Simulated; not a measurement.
# Cr2Cl4, PBE: a self-consistent calculation at fixed positions

Program: an electronic-structure code (development build), plane waves with its own PAW datasets. The cell matches entry 2310476 of the Crystallography Open Database, at 1.032 times its volume per atom.

## Input

Lengths are in Å, energies in eV and positions fractional. Keys for the starting density, mixing and convergence are left out.

```yaml
crystal:
  lattice:
    - [6.690209, 0.0, 0.0]
    - [0.0, 6.019268, 0.0]
    - [0.0, 0.0, 3.516376]
  atoms:
    - { symbol: Cr, position: [0.0, 0.0, 0.0] }
    - { symbol: Cr, position: [0.5, 0.5, 0.5] }
    - { symbol: Cl, position: [0.359, 0.27, 0.0] }
    - { symbol: Cl, position: [0.641, 0.73, 0.0] }
    - { symbol: Cl, position: [0.859, 0.23, 0.5] }
    - { symbol: Cl, position: [0.141, 0.77, 0.5] }
kpoints:
  mp_grid: { grid: [3, 3, 5], shift: [0.0, 0.0, 0.5] }
magnetization:
  spin_polarized: false
scf:
  occupations: { method: fermi_dirac }
  lower_state_search: "off"
hamiltonian:
  pseudopotentials: { kind: paw }
  xc: pbe
basis:
  ecutwfc: 420
```

## Result

- Free energy: -11074.8111 eV per cell, -1845.8019 eV per atom (its zero depends on the PAW datasets)
- Energy extrapolated to zero smearing: -11074.5310 eV per cell
- Valence electrons: 56
- k-points at the start of the run: 12
- Spin: not polarised

Electrons near each atom are the smooth valence density's integral over a sphere (radii in Å: Cr 1.40, Cl 1.28). The spheres may overlap, only waves up to 11 Å⁻¹ are summed, and the values aren't ionic charges.

| Atom | Electrons |
|---|---|
| Cr 1 | 12.99 |
| Cr 2 | 12.99 |
| Cl 3 | 6.21 |
| Cl 4 | 6.21 |
| Cl 5 | 6.21 |
| Cl 6 | 6.21 |

Long-wave Fourier components of the smooth valence density, as its integral over the cell times exp(-iG·r), in electrons:

| h k l | d, Å | Re | Im |
|---|---|---|---|
| 1 1 0 | 4.475 | 24.2 | 0.00 |
| 1 -1 0 | 4.475 | 24.2 | 0.00 |
| 2 0 0 | 3.345 | 16.8 | 0.00 |
| 1 0 1 | 3.113 | 9.73 | 0.00 |
| 1 0 -1 | 3.113 | 9.73 | 0.00 |
| 0 1 1 | 3.036 | 16.9 | 0.00 |
| 0 1 -1 | 3.036 | 16.9 | 0.00 |
| 0 2 0 | 3.010 | 5.25 | 0.00 |
| 2 1 0 | 2.924 | 13.1 | 0.00 |
| 2 -1 0 | 2.924 | -13.1 | 0.00 |
| 1 1 1 | 2.765 | -9.36 | 0.00 |
| 1 1 -1 | 2.765 | -9.36 | 0.00 |
| 1 -1 1 | 2.765 | 9.36 | 0.00 |
| 1 -1 -1 | 2.765 | 9.36 | 0.00 |

This state isn't known to be the ground state.
